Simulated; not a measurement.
# CoI4, LDA: a self-consistent calculation at fixed positions

Program: an electronic-structure code (development build), plane waves with its own PAW datasets. The system is an isolated atom, molecule or cluster in a periodic box.

## Input

Lengths are in Å, energies in eV and positions fractional. Keys for the starting density, mixing and convergence are left out.

```yaml
crystal:
  lattice:
    - [15.637703, 0.0, 0.0]
    - [0.0, 15.637703, 0.0]
    - [0.0, 0.0, 15.637703]
  atoms:
    - { symbol: Co, position: [0.5, 0.5, 0.5], spin: -0.57 }
    - { symbol: I, position: [0.664168096, 0.5, 0.5] }
    - { symbol: I, position: [0.5, 0.664168096, 0.5] }
    - { symbol: I, position: [0.335831904, 0.5, 0.5] }
    - { symbol: I, position: [0.5, 0.335831904, 0.5] }
kpoints:
  mp_grid: { grid: [1, 1, 1], shift: [0.0, 0.0, 0.0] }
magnetization:
  spin_polarized: true
scf:
  occupations: { method: fermi_dirac, width: 0.0732 }
  lower_state_search: "off"
hamiltonian:
  pseudopotentials: { kind: paw }
  xc: lda
basis:
  ecutwfc: 420
```

## Result

- Free energy: -34483.5276 eV per cell, -6896.7055 eV per atom (its zero depends on the PAW datasets)
- Valence electrons: 85
- Spin: collinear
- Total spin moment of the cell: about -2.7 μB

Electrons near each atom are the smooth valence density's integral over a sphere (radii in Å: Co 1.39, I 1.40). The spheres may overlap, only waves up to 11 Å⁻¹ are summed, and the values aren't ionic charges. The spin moments are the program's own, from other spheres that don't overlap.

| Atom | Electrons | Spin moment, μB |
|---|---|---|
| Co 1 | 16.33 | -1.66 |
| I 2 | 15.01 | -0.12 |
| I 3 | 15.01 | -0.12 |
| I 4 | 15.01 | -0.12 |
| I 5 | 15.01 | -0.12 |

Long-wave Fourier components of the smooth valence density, as its integral over the cell times exp(-iG·r), in electrons:

| h k l | d, Å | Re | Im |
|---|---|---|---|
| 0 0 1 | 15.638 | -83.2 | 0.00 |
| 0 1 0 | 15.638 | -67.0 | 0.00 |
| 1 0 0 | 15.638 | -67.0 | 0.00 |
| 0 1 1 | 11.057 | 65.7 | 0.00 |
| 0 1 -1 | 11.057 | 65.7 | 0.00 |
| 1 0 1 | 11.057 | 65.7 | 0.00 |
| 1 0 -1 | 11.057 | 65.7 | 0.00 |
| 1 1 0 | 11.057 | 49.9 | 0.00 |
| 1 -1 0 | 11.057 | 49.9 | 0.00 |
| 1 1 1 | 9.028 | -48.9 | 0.00 |
| 1 1 -1 | 9.028 | -48.9 | 0.00 |
| 1 -1 1 | 9.028 | -48.9 | 0.00 |
| 1 -1 -1 | 9.028 | -48.9 | 0.00 |
| 0 0 2 | 7.819 | 78.1 | 0.00 |

This state isn't known to be the ground state.
